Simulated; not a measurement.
# Cu8Ba2S6, r2SCAN: a self-consistent calculation at fixed positions

Program: an electronic-structure code (development build), plane waves with its own PAW datasets. The cell is strained, with displaced atoms. It was generated, and needn't be a real material.

## Input

Lengths are in Å, energies in eV and positions fractional. Keys for the starting density, mixing and convergence are left out.

```yaml
crystal:
  lattice:
    - [4.160022, 0.059581, -0.072123]
    - [1.978246, -6.830672, 0.06035]
    - [0.184347, 0.144276, -10.260582]
  atoms:
    - { symbol: Cu, position: [0.108004, 0.781087, 0.466651] }
    - { symbol: Cu, position: [0.860901, 0.218518, 0.97558] }
    - { symbol: Cu, position: [0.909406, 0.232335, 0.524675] }
    - { symbol: Cu, position: [0.111827, 0.788846, 0.025698] }
    - { symbol: Ba, position: [0.268163, 0.498524, 0.759766] }
    - { symbol: Ba, position: [0.744251, 0.483846, 0.231922] }
    - { symbol: S, position: [0.083106, 0.866135, 0.247017] }
    - { symbol: S, position: [0.930204, 0.14165, 0.745684] }
    - { symbol: S, position: [0.643251, 0.707684, 0.558858] }
    - { symbol: S, position: [0.368921, 0.307471, 0.058848] }
    - { symbol: S, position: [0.364752, 0.292942, 0.442679] }
    - { symbol: S, position: [0.664852, 0.689931, 0.94439] }
    - { symbol: Cu, position: [0.480083, 0.998238, 0.618751] }
    - { symbol: Cu, position: [0.509019, 0.996444, 0.13733] }
    - { symbol: Cu, position: [0.505597, 0.992269, 0.357461] }
    - { symbol: Cu, position: [0.486216, 0.02262, 0.879433] }
kpoints:
  mp_grid: { grid: [5, 3, 2], shift: [0.0, 0.0, 0.0] }
magnetization:
  spin_polarized: false
scf:
  occupations: { method: fermi_dirac }
  lower_state_search: "off"
hamiltonian:
  pseudopotentials: { kind: paw }
  xc: r2scan
basis:
  ecutwfc: 500
```

## Result

- Free energy: -70424.9467 eV per cell, -4401.5592 eV per atom (its zero depends on the PAW datasets)
- Energy extrapolated to zero smearing: -70424.9453 eV per cell
- Valence electrons: 208
- k-points at the start of the run: 16
- Spin: not polarised

Electrons near each atom are the smooth valence density's integral over a sphere (radii in Å: Cu 1.40, Ba 1.40, S 1.32). The spheres may overlap, only waves up to 11 Å⁻¹ are summed, and the values aren't ionic charges.

| Atom | Electrons |
|---|---|
| Cu 1 | 18.57 |
| Cu 2 | 18.73 |
| Cu 3 | 18.66 |
| Cu 4 | 18.64 |
| Ba 5 | 7.40 |
| Ba 6 | 7.38 |
| S 7 | 5.47 |
| S 8 | 5.41 |
| S 9 | 5.55 |
| S 10 | 5.58 |
| S 11 | 5.51 |
| S 12 | 5.43 |
| Cu 13 | 18.71 |
| Cu 14 | 18.63 |
| Cu 15 | 18.71 |
| Cu 16 | 18.45 |

Long-wave Fourier components of the smooth valence density, as its integral over the cell times exp(-iG·r), in electrons:

| h k l | d, Å | Re | Im |
|---|---|---|---|
| 0 0 1 | 10.253 | 1.99 | -4.36 |
| 0 1 0 | 6.856 | 69.4 | -2.50 |
| 0 1 -1 | 5.773 | -13.9 | 2.04 |
| 0 1 1 | 5.629 | 14.6 | -5.87 |
| 0 0 2 | 5.127 | 52.3 | 0.00 |
| 0 1 -2 | 4.161 | 8.68 | -1.05 |
| 0 1 2 | 4.053 | 9.63 | -0.21 |
| 1 0 0 | 4.010 | -19.1 | -1.02 |
| 1 1 0 | 3.947 | -14.7 | -1.38 |
| 1 0 1 | 3.788 | -4.74 | 6.54 |
| 1 1 1 | 3.715 | 10.1 | 8.01 |
| 1 0 -1 | 3.683 | -1.93 | 2.36 |
| 1 1 -1 | 3.653 | -0.72 | 5.21 |
| 0 2 0 | 3.428 | 0.85 | 2.91 |

This state isn't known to be the ground state.
